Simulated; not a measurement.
# S4Dy2, PBE: a self-consistent calculation at fixed positions

Program: an electronic-structure code (development build), plane waves with its own PAW datasets. The cell is a known structure type with other elements put in, then strained and with its atoms displaced. It was generated, and needn't be a real material.

## Input

Lengths are in Å, energies in eV and positions fractional. Keys for the starting density, mixing and convergence are left out.

```yaml
crystal:
  lattice:
    - [-0.050839, 5.034193, -0.068931]
    - [4.669336, -2.566963, 0.021222]
    - [-0.373229, 2.636194, -8.233619]
  atoms:
    - { symbol: S, position: [0.784049, 0.771661, 0.485708] }
    - { symbol: S, position: [0.457616, 0.641093, 0.033199] }
    - { symbol: S, position: [0.151923, 0.160944, 0.527028] }
    - { symbol: S, position: [0.525488, 0.333425, 0.972218] }
    - { symbol: Dy, position: [0.133843, 0.745454, 0.750571] }
    - { symbol: Dy, position: [0.849387, 0.210924, 0.264195] }
kpoints:
  mp_grid: { grid: [4, 4, 3], shift: [0.5, 0.5, 0.5] }
magnetization:
  spin_polarized: false
scf:
  occupations: { method: fermi_dirac }
  lower_state_search: "off"
hamiltonian:
  pseudopotentials: { kind: paw }
  xc: pbe
basis:
  ecutwfc: 420
```

## Result

- Free energy: -24816.5029 eV per cell, -4136.0838 eV per atom (its zero depends on the PAW datasets)
- Energy extrapolated to zero smearing: -24815.6707 eV per cell
- Valence electrons: 64
- k-points at the start of the run: 24
- Spin: not polarised

Electrons near each atom are the smooth valence density's integral over a sphere (radii in Å: S 1.32, Dy 1.40). The spheres may overlap, only waves up to 11 Å⁻¹ are summed, and the values aren't ionic charges.

| Atom | Electrons |
|---|---|
| S 1 | 5.39 |
| S 2 | 5.82 |
| S 3 | 5.39 |
| S 4 | 5.83 |
| Dy 5 | 17.75 |
| Dy 6 | 17.75 |

Long-wave Fourier components of the smooth valence density, as its integral over the cell times exp(-iG·r), in electrons:

| h k l | d, Å | Re | Im |
|---|---|---|---|
| 0 0 1 | 8.198 | -1.67 | 0.33 |
| 0 1 0 | 4.640 | 1.37 | 0.69 |
| 1 -1 1 | 4.352 | 19.0 | -2.78 |
| 1 -1 0 | 4.257 | -10.7 | 1.67 |
| 1 0 1 | 4.244 | 12.9 | -0.50 |
| 1 0 0 | 4.232 | 14.5 | 1.24 |
| 0 1 -1 | 4.107 | 20.3 | 4.02 |
| 0 0 2 | 4.099 | -15.3 | 1.96 |
| 0 1 1 | 3.972 | -34.1 | -3.15 |
| 1 -1 2 | 3.532 | 28.9 | -4.05 |
| 1 0 2 | 3.431 | -24.5 | 0.77 |
| 1 0 -1 | 3.412 | -31.1 | -3.38 |
| 1 -1 -1 | 3.384 | -23.6 | 0.51 |
| 0 1 -2 | 3.133 | -6.54 | -0.78 |

This state isn't known to be the ground state.
